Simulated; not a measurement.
# Ni4Br12, r2SCAN +U: a self-consistent calculation at fixed positions

Program: an electronic-structure code (development build), plane waves with its own PAW datasets. The cell is a known structure type with other elements put in, then strained and with its atoms displaced. It was generated, and needn't be a real material.

## Input

Lengths are in Å, energies in eV and positions fractional. Keys for the starting density, mixing and convergence are left out.

```yaml
crystal:
  lattice:
    - [6.359444, 0.054688, -0.005174]
    - [0.094702, 10.777105, 0.2006]
    - [-0.004672, 0.104607, 5.812447]
  atoms:
    - { symbol: Ni, position: [0.240281, 0.243732, 0.003035] }
    - { symbol: Ni, position: [0.741211, 0.722875, 0.538142] }
    - { symbol: Ni, position: [0.237389, 0.260603, 0.468741] }
    - { symbol: Ni, position: [0.769251, 0.743796, 0.968463] }
    - { symbol: Br, position: [0.423592, 0.414694, 0.76761] }
    - { symbol: Br, position: [0.600487, 0.591456, 0.250945] }
    - { symbol: Br, position: [0.403741, 0.097884, 0.750818] }
    - { symbol: Br, position: [0.59323, 0.893234, 0.277491] }
    - { symbol: Br, position: [0.106265, 0.414558, 0.2803] }
    - { symbol: Br, position: [0.885599, 0.609811, 0.751466] }
    - { symbol: Br, position: [0.12457, 0.099015, 0.238792] }
    - { symbol: Br, position: [0.892802, 0.90125, 0.749789] }
    - { symbol: Br, position: [0.577406, 0.237424, 0.247621] }
    - { symbol: Br, position: [0.455057, 0.759676, 0.772182] }
    - { symbol: Br, position: [0.97447, 0.22717, 0.746954] }
    - { symbol: Br, position: [0.043683, 0.7605, 0.250493] }
kpoints:
  mp_grid: { grid: [3, 2, 3], shift: [0.0, 0.5, 0.5] }
magnetization:
  spin_polarized: false
scf:
  occupations: { method: cold, width: 0.1509 }
  lower_state_search: "off"
hamiltonian:
  pseudopotentials: { kind: paw }
  xc: r2scan
  hubbard:
    projectors: all-electron-ortho-atomic
    sites: [{ species: Ni, l: d, u_eff: 1.2 }]
basis:
  ecutwfc: 500
```

## Result

- Free energy: -56894.6126 eV per cell, -3555.9133 eV per atom (its zero depends on the PAW datasets)
- Energy extrapolated to zero smearing: -56894.5898 eV per cell
- Valence electrons: 156
- k-points at the start of the run: 9
- Spin: not polarised

Electrons near each atom are the smooth valence density's integral over a sphere (radii in Å: Ni 1.38, Br 1.40). The spheres may overlap, only waves up to 11 Å⁻¹ are summed, and the values aren't ionic charges.

| Atom | Electrons |
|---|---|
| Ni 1 | 17.83 |
| Ni 2 | 18.32 |
| Ni 3 | 17.87 |
| Ni 4 | 18.19 |
| Br 5 | 6.01 |
| Br 6 | 6.06 |
| Br 7 | 6.05 |
| Br 8 | 6.03 |
| Br 9 | 6.23 |
| Br 10 | 6.82 |
| Br 11 | 6.22 |
| Br 12 | 6.14 |
| Br 13 | 6.03 |
| Br 14 | 6.15 |
| Br 15 | 6.15 |
| Br 16 | 6.07 |

Eigenvalues of the Hubbard occupation matrices (for one spin):

- Ni 1 3d: 0.61 0.73 0.99 0.99 0.99
- Ni 2 3d: 0.61 0.79 0.97 0.99 0.99
- Ni 3 3d: 0.60 0.75 0.99 0.99 0.99
- Ni 4 3d: 0.67 0.69 0.98 0.99 0.99

Long-wave Fourier components of the smooth valence density, as its integral over the cell times exp(-iG·r), in electrons:

| h k l | d, Å | Re | Im |
|---|---|---|---|
| 0 1 0 | 10.771 | -2.53 | 1.15 |
| 1 0 0 | 6.359 | 2.00 | 0.78 |
| 0 0 1 | 5.809 | 0.23 | 3.60 |
| 1 1 0 | 5.518 | -72.0 | -4.84 |
| 1 -1 0 | 5.434 | 73.5 | -2.48 |
| 0 2 0 | 5.385 | -69.7 | -7.21 |
| 0 1 1 | 5.193 | -6.90 | 0.46 |
| 0 1 -1 | 5.037 | 14.2 | -0.11 |
| 1 0 -1 | 4.293 | 11.8 | -0.35 |
| 1 0 1 | 4.285 | -8.98 | -1.22 |
| 1 2 0 | 4.145 | 2.45 | -1.11 |
| 1 -2 0 | 4.075 | -11.3 | -0.05 |
| 1 1 1 | 4.035 | 2.25 | -0.36 |
| 0 2 1 | 4.024 | 0.58 | -4.03 |

This state isn't known to be the ground state.
